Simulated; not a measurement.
# CsHgBr3, PBE: a self-consistent calculation at fixed positions

Program: an electronic-structure code (development build), plane waves with its own PAW datasets. The cell matches entry 1010118 of the Crystallography Open Database, at 0.995 times its volume per atom.

## Input

Lengths are in Å, energies in eV and positions fractional. Keys for the starting density, mixing and convergence are left out.

```yaml
crystal:
  lattice:
    - [5.759622, 0.0, 0.0]
    - [0.0, 5.759622, 0.0]
    - [0.0, 0.0, 5.759622]
  atoms:
    - { symbol: Cs, position: [0.0, 0.0, 0.0] }
    - { symbol: Hg, position: [0.5, 0.5, 0.5] }
    - { symbol: Br, position: [0.0, 0.5, 0.5] }
    - { symbol: Br, position: [0.5, 0.0, 0.5] }
    - { symbol: Br, position: [0.5, 0.5, 0.0] }
kpoints:
  mp_grid: { grid: [3, 3, 3], shift: [0.0, 0.0, 0.0] }
magnetization:
  spin_polarized: false
scf:
  occupations: { method: fermi_dirac, width: 0.0689 }
  lower_state_search: "off"
hamiltonian:
  pseudopotentials: { kind: paw }
  xc: pbe
basis:
  ecutwfc: 420
```

## Result

- Free energy: -27838.7610 eV per cell, -5567.7522 eV per atom (its zero depends on the PAW datasets)
- Energy extrapolated to zero smearing: -27838.7497 eV per cell
- Valence electrons: 50
- k-points at the start of the run: 4
- Spin: not polarised

Electrons near each atom are the smooth valence density's integral over a sphere (radii in Å: Cs 1.40, Hg 1.40, Br 1.40). The spheres may overlap, only waves up to 11 Å⁻¹ are summed, and the values aren't ionic charges.

| Atom | Electrons |
|---|---|
| Cs 1 | 6.67 |
| Hg 2 | 18.36 |
| Br 3 | 6.01 |
| Br 4 | 6.01 |
| Br 5 | 6.01 |

Long-wave Fourier components of the smooth valence density, as its integral over the cell times exp(-iG·r), in electrons:

| h k l | d, Å | Re | Im |
|---|---|---|---|
| 0 0 1 | 5.760 | -16.4 | 0.00 |
| 0 1 0 | 5.760 | -16.4 | 0.00 |
| 1 0 0 | 5.760 | -16.4 | 0.00 |
| 0 1 1 | 4.073 | 15.4 | 0.00 |
| 0 1 -1 | 4.073 | 15.4 | 0.00 |
| 1 0 1 | 4.073 | 15.4 | 0.00 |
| 1 0 -1 | 4.073 | 15.4 | 0.00 |
| 1 1 0 | 4.073 | 15.4 | 0.00 |
| 1 -1 0 | 4.073 | 15.4 | 0.00 |
| 1 1 1 | 3.325 | 0.35 | 0.00 |
| 1 1 -1 | 3.325 | 0.35 | 0.00 |
| 1 -1 1 | 3.325 | 0.35 | 0.00 |
| 1 -1 -1 | 3.325 | 0.35 | 0.00 |
| 0 0 2 | 2.880 | 22.6 | 0.00 |

This state isn't known to be the ground state.
